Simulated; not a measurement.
# Gd2Ru4Si2C2, LDA: a self-consistent calculation at fixed positions

Program: an electronic-structure code (development build), plane waves with its own PAW datasets. The cell matches entry 4001092 of the Crystallography Open Database, at 0.993 times its volume per atom.

## Input

Lengths are in Å, energies in eV and positions fractional. Keys for the starting density, mixing and convergence are left out.

```yaml
crystal:
  lattice:
    - [3.821559, 0.0, 0.0]
    - [1.910779, -5.522302, 0.0]
    - [0.0, 0.0, -7.141226]
  atoms:
    - { symbol: Gd, position: [0.04809, 0.90382, 0.75] }
    - { symbol: Gd, position: [0.95191, 0.09618, 0.25] }
    - { symbol: Ru, position: [0.66488, 0.67024, 0.44238] }
    - { symbol: Ru, position: [0.33512, 0.32976, 0.94238] }
    - { symbol: Ru, position: [0.33512, 0.32976, 0.55762] }
    - { symbol: Ru, position: [0.66488, 0.67024, 0.05762] }
    - { symbol: Si, position: [0.76927, 0.46146, 0.75] }
    - { symbol: Si, position: [0.23073, 0.53854, 0.25] }
    - { symbol: C, position: [0.5, 0.0, 0.0] }
    - { symbol: C, position: [0.5, 0.0, 0.5] }
kpoints:
  mp_grid: { grid: [5, 3, 3], shift: [0.0, 0.0, 0.5] }
magnetization:
  spin_polarized: false
scf:
  occupations: { method: fermi_dirac }
  lower_state_search: "off"
hamiltonian:
  pseudopotentials: { kind: paw }
  xc: lda
basis:
  ecutwfc: 420
```

## Result

- Free energy: -42982.8079 eV per cell, -4298.2808 eV per atom (its zero depends on the PAW datasets)
- Energy extrapolated to zero smearing: -42981.9327 eV per cell
- Valence electrons: 116
- k-points at the start of the run: 16
- Spin: not polarised

Electrons near each atom are the smooth valence density's integral over a sphere (radii in Å: Gd 1.40, Ru 1.40, Si 1.40, C 1.06). The spheres may overlap, only waves up to 11 Å⁻¹ are summed, and the values aren't ionic charges.

| Atom | Electrons |
|---|---|
| Gd 1 | 15.90 |
| Gd 2 | 15.90 |
| Ru 3 | 15.62 |
| Ru 4 | 15.62 |
| Ru 5 | 15.62 |
| Ru 6 | 15.62 |
| Si 7 | 3.92 |
| Si 8 | 3.92 |
| C 9 | 4.01 |
| C 10 | 4.01 |

Long-wave Fourier components of the smooth valence density, as its integral over the cell times exp(-iG·r), in electrons:

| h k l | d, Å | Re | Im |
|---|---|---|---|
| 0 1 0 | 5.522 | -0.18 | 0.00 |
| 0 1 1 | 4.369 | 1.17 | 0.00 |
| 0 1 -1 | 4.369 | -1.17 | 0.00 |
| 1 0 0 | 3.611 | -4.76 | 0.00 |
| 1 1 0 | 3.611 | -4.76 | 0.00 |
| 0 0 2 | 3.571 | 11.3 | 0.00 |
| 1 1 1 | 3.223 | -16.5 | 0.00 |
| 1 1 -1 | 3.223 | 16.5 | 0.00 |
| 1 0 1 | 3.223 | 16.5 | 0.00 |
| 1 0 -1 | 3.223 | -16.5 | 0.00 |
| 0 1 2 | 2.998 | -24.4 | 0.00 |
| 0 1 -2 | 2.998 | -24.4 | 0.00 |
| 0 2 0 | 2.761 | -6.76 | 0.00 |
| 1 2 0 | 2.651 | 41.0 | 0.00 |

This state isn't known to be the ground state.
